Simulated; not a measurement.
# Gd2VO4, PBE: a self-consistent calculation at fixed positions

Program: an electronic-structure code (development build), plane waves with its own PAW datasets. The cell is a known structure type with other elements put in, at an estimated volume. It was generated, and needn't be a real material.

## Input

Lengths are in Å, energies in eV and positions fractional. Keys for the starting density, mixing and convergence are left out.

```yaml
crystal:
  lattice:
    - [0.0, 3.91187147, 0.0]
    - [3.91187147, 0.0, 0.0]
    - [1.95593523, 1.95593523, -5.9331724]
  atoms:
    - { symbol: Gd, position: [0.35, 0.35, 0.3] }
    - { symbol: Gd, position: [0.65, 0.65, 0.7] }
    - { symbol: V, position: [0.0, 0.0, 0.0] }
    - { symbol: O, position: [0.75, 0.25, 0.5] }
    - { symbol: O, position: [0.25, 0.75, 0.5] }
    - { symbol: O, position: [0.5, 0.0, 0.0] }
    - { symbol: O, position: [0.0, 0.5, 0.0] }
kpoints:
  mp_grid: { grid: [5, 5, 3], shift: [0.5, 0.5, 0.0] }
magnetization:
  spin_polarized: true
scf:
  occupations: { method: fermi_dirac, width: 0.0474 }
hamiltonian:
  pseudopotentials: { kind: paw }
  xc: pbe
basis:
  ecutwfc: 420
```

## Result

- Free energy: -23856.8437 eV per cell, -3408.1205 eV per atom (its zero depends on the PAW datasets)
- Energy extrapolated to zero smearing: -23856.8387 eV per cell
- Valence electrons: 73
- k-points at the start of the run: 38 (the crystal's symmetry wasn't imposed)
- Spin: collinear
- Total spin moment of the cell: about 11.0 μB

Electrons near each atom are the smooth valence density's integral over a sphere (radii in Å: Gd 1.40, V 1.40, O 0.95). The spheres may overlap, only waves up to 11 Å⁻¹ are summed, and the values aren't ionic charges. The spin moments are the program's own, from other spheres that don't overlap.

| Atom | Electrons | Spin moment, μB |
|---|---|---|
| Gd 1 | 15.85 | 6.73 |
| Gd 2 | 15.85 | 6.73 |
| V 3 | 12.84 | -1.74 |
| O 4 | 5.73 | -0.02 |
| O 5 | 5.73 | -0.02 |
| O 6 | 5.74 | 0.03 |
| O 7 | 5.74 | 0.03 |

Long-wave Fourier components of the smooth valence density, as its integral over the cell times exp(-iG·r), in electrons:

| h k l | d, Å | Re | Im |
|---|---|---|---|
| 0 0 1 | 5.933 | 1.79 | 0.00 |
| 0 1 0 | 3.715 | -4.90 | 0.00 |
| 1 0 0 | 3.715 | -4.90 | 0.00 |
| 0 1 1 | 3.715 | -4.90 | 0.00 |
| 1 0 1 | 3.715 | -4.90 | 0.00 |
| 0 0 2 | 2.967 | 9.46 | 0.00 |
| 0 1 -1 | 2.781 | 26.5 | 0.00 |
| 1 0 -1 | 2.781 | 26.5 | 0.00 |
| 0 1 2 | 2.781 | 26.5 | 0.00 |
| 1 0 2 | 2.781 | 26.5 | 0.00 |
| 1 -1 0 | 2.766 | 10.1 | 0.00 |
| 1 1 1 | 2.766 | 10.1 | 0.00 |
| 1 1 0 | 2.507 | 1.94 | 0.00 |
| 1 -1 1 | 2.507 | 1.94 | 0.00 |

This state isn't known to be the ground state.
